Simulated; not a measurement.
# S4Cu2Sc2, revPBE: a self-consistent calculation at fixed positions

Program: an electronic-structure code (development build), plane waves with its own PAW datasets. The cell is disordered. It was generated, and needn't be a real material.

## Input

Lengths are in Å, energies in eV and positions fractional. Keys for the starting density, mixing and convergence are left out.

```yaml
crystal:
  lattice:
    - [4.996689, -0.891609, 0.234053]
    - [1.033292, 6.099729, -0.379029]
    - [-1.51227, 0.574889, 4.805962]
  atoms:
    - { symbol: S, position: [0.31392, 0.475448, 0.576788] }
    - { symbol: S, position: [0.127797, 0.792315, 0.797625] }
    - { symbol: S, position: [0.602624, 0.709986, 0.954945] }
    - { symbol: S, position: [0.937704, 0.074406, 0.487269] }
    - { symbol: Cu, position: [0.776007, 0.56126, 0.455319] }
    - { symbol: Cu, position: [0.291348, 0.415456, 0.073098] }
    - { symbol: Sc, position: [0.75084, 0.19118, 0.935882] }
    - { symbol: Sc, position: [0.393724, 0.930725, 0.333231] }
kpoints:
  mp_grid: { grid: [4, 3, 4], shift: [0.5, 0.0, 0.0] }
magnetization:
  spin_polarized: false
scf:
  occupations: { method: fermi_dirac }
  lower_state_search: "off"
hamiltonian:
  pseudopotentials: { kind: paw }
  xc: revpbe
basis:
  ecutwfc: 420
```

## Result

- Free energy: -21154.5791 eV per cell, -2644.3224 eV per atom (its zero depends on the PAW datasets)
- Energy extrapolated to zero smearing: -21154.4949 eV per cell
- Valence electrons: 84
- k-points at the start of the run: 24
- Spin: not polarised

Electrons near each atom are the smooth valence density's integral over a sphere (radii in Å: S 1.32, Cu 1.40, Sc 1.40). The spheres may overlap, only waves up to 11 Å⁻¹ are summed, and the values aren't ionic charges.

| Atom | Electrons |
|---|---|
| S 1 | 5.25 |
| S 2 | 5.31 |
| S 3 | 5.30 |
| S 4 | 5.32 |
| Cu 5 | 18.19 |
| Cu 6 | 18.31 |
| Sc 7 | 9.27 |
| Sc 8 | 9.32 |

Long-wave Fourier components of the smooth valence density, as the integral over the cell of the density times exp(-iG·r), in electrons:

| h k l | d, Å | Re | Im |
|---|---|---|---|
| 0 1 0 | 6.198 | -20.2 | -0.60 |
| 1 0 0 | 4.893 | -6.34 | 0.69 |
| 0 0 1 | 4.883 | -0.28 | -9.30 |
| 1 0 -1 | 4.044 | -1.62 | -24.1 |
| 1 -1 0 | 3.861 | 6.05 | 1.71 |
| 0 1 1 | 3.837 | -0.21 | -10.4 |
| 0 1 -1 | 3.834 | 1.05 | -18.6 |
| 1 1 0 | 3.820 | -2.88 | -0.61 |
| 1 -1 -1 | 3.402 | 3.05 | 26.0 |
| 1 1 -1 | 3.372 | 12.5 | 14.6 |
| 0 2 0 | 3.099 | 16.5 | 1.86 |
| 1 0 1 | 3.068 | -11.7 | -10.8 |
| 1 -1 1 | 2.756 | 1.97 | 19.2 |
| 1 1 1 | 2.742 | 2.86 | 34.3 |

This state isn't known to be the ground state.
